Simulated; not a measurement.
# NdPb3, a composed functional: a self-consistent calculation at fixed positions

Program: an electronic-structure code (development build), plane waves with its own PAW datasets. The cell is a known structure type with other elements put in, at an estimated volume. It was generated, and needn't be a real material.

## Input

Lengths are in Å, energies in eV and positions fractional. Keys for the starting density, mixing and convergence are left out.

```yaml
crystal:
  lattice:
    - [4.992347, 0.0, 0.0]
    - [0.0, 4.992347, 0.0]
    - [0.0, 0.0, 4.992347]
  atoms:
    - { symbol: Nd, position: [0.0, 0.0, 0.0] }
    - { symbol: Pb, position: [0.0, 0.5, 0.5] }
    - { symbol: Pb, position: [0.5, 0.0, 0.5] }
    - { symbol: Pb, position: [0.5, 0.5, 0.0] }
kpoints:
  mp_grid: { grid: [4, 4, 4], shift: [0.0, 0.0, 0.0] }
magnetization:
  spin_polarized: false
scf:
  occupations: { method: fermi_dirac, width: 0.0181 }
  lower_state_search: "off"
hamiltonian:
  pseudopotentials: { kind: paw }
  xc: { exchange: { slater: 0.46, rpw86: 0.54 }, correlation: pbe }
basis:
  ecutwfc: 420
```

## Result

- Free energy: -42547.2538 eV per cell, -10636.8134 eV per atom (its zero depends on the PAW datasets)
- Energy extrapolated to zero smearing: -42547.2411 eV per cell
- Valence electrons: 56
- k-points at the start of the run: 10
- Spin: not polarised

Electrons near each atom are the smooth valence density's integral over a sphere (radii in Å: Nd 1.40, Pb 1.40). The spheres may overlap, only waves up to 11 Å⁻¹ are summed, and the values aren't ionic charges.

| Atom | Electrons |
|---|---|
| Nd 1 | 11.46 |
| Pb 2 | 12.00 |
| Pb 3 | 12.00 |
| Pb 4 | 12.00 |

Long-wave Fourier components of the smooth valence density, as its integral over the cell times exp(-iG·r), in electrons:

| h k l | d, Å | Re | Im |
|---|---|---|---|
| 0 0 1 | 4.992 | -0.65 | 0.00 |
| 0 1 0 | 4.992 | -0.65 | 0.00 |
| 1 0 0 | 4.992 | -0.65 | 0.00 |
| 0 1 1 | 3.530 | -0.96 | 0.00 |
| 0 1 -1 | 3.530 | -0.96 | 0.00 |
| 1 0 1 | 3.530 | -0.96 | 0.00 |
| 1 0 -1 | 3.530 | -0.96 | 0.00 |
| 1 1 0 | 3.530 | -0.96 | 0.00 |
| 1 -1 0 | 3.530 | -0.96 | 0.00 |
| 1 1 1 | 2.882 | 27.5 | 0.00 |
| 1 1 -1 | 2.882 | 27.5 | 0.00 |
| 1 -1 1 | 2.882 | 27.5 | 0.00 |
| 1 -1 -1 | 2.882 | 27.5 | 0.00 |
| 0 0 2 | 2.496 | 22.9 | 0.00 |

This state isn't known to be the ground state.
